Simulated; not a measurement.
# In3Dy3Pt3, PBE: a self-consistent calculation at fixed positions

Program: an electronic-structure code (development build), plane waves with its own PAW datasets. The cell is disordered. It was generated, and needn't be a real material.

## Input

Lengths are in Å, energies in eV and positions fractional. Keys for the starting density, mixing and convergence are left out.

```yaml
crystal:
  lattice:
    - [5.262233, 0.009426, -0.812406]
    - [0.521018, 5.911193, -0.825238]
    - [0.744586, -0.410497, 6.341857]
  atoms:
    - { symbol: In, position: [0.339812, 0.765926, 0.31571] }
    - { symbol: In, position: [0.72654, 0.973162, 0.556321] }
    - { symbol: In, position: [0.806522, 0.158257, 0.22619] }
    - { symbol: Dy, position: [0.450809, 0.785252, 0.855552] }
    - { symbol: Dy, position: [0.266395, 0.325058, 0.96732] }
    - { symbol: Dy, position: [0.33973, 0.333934, 0.471017] }
    - { symbol: Pt, position: [0.961791, 0.761921, 0.002746] }
    - { symbol: Pt, position: [0.892169, 0.584042, 0.323501] }
    - { symbol: Pt, position: [0.850242, 0.443381, 0.673812] }
kpoints:
  mp_grid: { grid: [4, 3, 3], shift: [0.5, 0.5, 0.5] }
magnetization:
  spin_polarized: false
scf:
  occupations: { method: fermi_dirac }
  lower_state_search: "off"
hamiltonian:
  pseudopotentials: { kind: paw }
  xc: pbe
basis:
  ecutwfc: 420
```

## Result

- Free energy: -86170.3164 eV per cell, -9574.4796 eV per atom (its zero depends on the PAW datasets)
- Energy extrapolated to zero smearing: -86169.1930 eV per cell
- Valence electrons: 153
- k-points at the start of the run: 18
- Spin: not polarised

Electrons near each atom are the smooth valence density's integral over a sphere (radii in Å: In 1.40, Dy 1.40, Pt 1.40). The spheres may overlap, only waves up to 11 Å⁻¹ are summed, and the values aren't ionic charges.

| Atom | Electrons |
|---|---|
| In 1 | 11.66 |
| In 2 | 11.70 |
| In 3 | 11.73 |
| Dy 4 | 18.07 |
| Dy 5 | 18.00 |
| Dy 6 | 18.10 |
| Pt 7 | 17.16 |
| Pt 8 | 17.22 |
| Pt 9 | 17.05 |

Long-wave Fourier components of the smooth valence density, as the integral over the cell of the density times exp(-iG·r), in electrons:

| h k l | d, Å | Re | Im |
|---|---|---|---|
| 0 0 1 | 6.282 | -1.13 | -3.66 |
| 0 1 0 | 5.851 | -21.9 | 8.15 |
| 1 0 0 | 5.292 | 5.31 | 0.99 |
| 0 1 -1 | 4.747 | 7.48 | 17.1 |
| 1 1 0 | 4.145 | -24.2 | 10.3 |
| 1 0 -1 | 4.080 | 5.77 | -2.93 |
| 1 0 1 | 4.016 | 6.61 | -26.5 |
| 0 1 1 | 3.930 | 5.94 | 13.9 |
| 1 -1 0 | 3.737 | -3.97 | 5.89 |
| 1 1 -1 | 3.716 | -13.8 | 7.85 |
| 1 -1 1 | 3.376 | -0.51 | 2.32 |
| 1 1 1 | 3.249 | 15.8 | -7.45 |
| 0 0 2 | 3.141 | 12.1 | 20.3 |
| 1 -1 -1 | 3.069 | 13.7 | -0.07 |

This state isn't known to be the ground state. Spin polarisation was switched off, and a magnetic state may lie much lower.
